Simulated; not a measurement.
# Ba3In2Br2O5, r2SCAN: a self-consistent calculation at fixed positions

Program: an electronic-structure code (development build), plane waves with its own PAW datasets. The cell is disordered. It was generated, and needn't be a real material.

## Input

Lengths are in Å, energies in eV and positions fractional. Keys for the starting density, mixing and convergence are left out.

```yaml
crystal:
  lattice:
    - [7.49756, -0.049111, 0.513824]
    - [-0.91477, 5.564541, -0.436666]
    - [-0.380267, -0.333125, 6.362534]
  atoms:
    - { symbol: Ba, position: [0.510912, 0.964245, 0.326157] }
    - { symbol: Ba, position: [0.236903, 0.075496, 0.848216] }
    - { symbol: Ba, position: [0.769429, 0.296671, 0.911387] }
    - { symbol: In, position: [0.72919, 0.527174, 0.409886] }
    - { symbol: In, position: [0.100032, 0.52187, 0.61434] }
    - { symbol: Br, position: [0.345059, 0.425536, 0.325288] }
    - { symbol: Br, position: [0.566491, 0.76405, 0.762819] }
    - { symbol: O, position: [0.023732, 0.669138, 0.300624] }
    - { symbol: O, position: [0.094119, 0.399588, 0.146383] }
    - { symbol: O, position: [0.127415, 0.139079, 0.417659] }
    - { symbol: O, position: [0.889342, 0.018515, 0.279745] }
    - { symbol: O, position: [0.499377, 0.376023, 0.636549] }
kpoints:
  mp_grid: { grid: [3, 3, 3], shift: [0.5, 0.0, 0.5] }
magnetization:
  spin_polarized: false
scf:
  occupations: { method: gaussian, width: 0.1908 }
  lower_state_search: "off"
hamiltonian:
  pseudopotentials: { kind: paw }
  xc: r2scan
basis:
  ecutwfc: 500
```

## Result

- Free energy: -37538.1801 eV per cell, -3128.1817 eV per atom (its zero depends on the PAW datasets)
- Energy extrapolated to zero smearing: -37538.1147 eV per cell
- Valence electrons: 100
- k-points at the start of the run: 14
- Spin: not polarised

Electrons near each atom are the smooth valence density's integral over a sphere (radii in Å: Ba 1.40, In 1.40, Br 1.40, O 0.95). The spheres may overlap, only waves up to 11 Å⁻¹ are summed, and the values aren't ionic charges.

| Atom | Electrons |
|---|---|
| Ba 1 | 7.41 |
| Ba 2 | 7.35 |
| Ba 3 | 7.38 |
| In 4 | 11.45 |
| In 5 | 11.46 |
| Br 6 | 6.26 |
| Br 7 | 6.23 |
| O 8 | 5.38 |
| O 9 | 5.43 |
| O 10 | 5.41 |
| O 11 | 5.34 |
| O 12 | 5.61 |

Long-wave Fourier components of the smooth valence density, as its integral over the cell times exp(-iG·r), in electrons:

| h k l | d, Å | Re | Im |
|---|---|---|---|
| 1 0 0 | 7.401 | 5.79 | -1.79 |
| 0 0 1 | 6.337 | -20.9 | -8.66 |
| 0 1 0 | 5.531 | -16.8 | -9.28 |
| 1 -1 0 | 4.852 | -0.95 | -1.02 |
| 1 0 -1 | 4.842 | -4.07 | 9.14 |
| 1 0 1 | 4.786 | 4.65 | -7.96 |
| 0 1 -1 | 4.437 | 11.0 | -2.16 |
| 1 1 0 | 4.103 | -10.5 | -4.05 |
| 1 -1 1 | 4.046 | -3.72 | 1.43 |
| 0 1 1 | 3.941 | 13.7 | -7.12 |
| 2 0 0 | 3.701 | 3.41 | -16.4 |
| 1 -1 -1 | 3.684 | -7.59 | 9.32 |
| 1 1 -1 | 3.603 | 0.69 | -5.47 |
| 2 -1 0 | 3.356 | -0.10 | 3.19 |

This state isn't known to be the ground state.
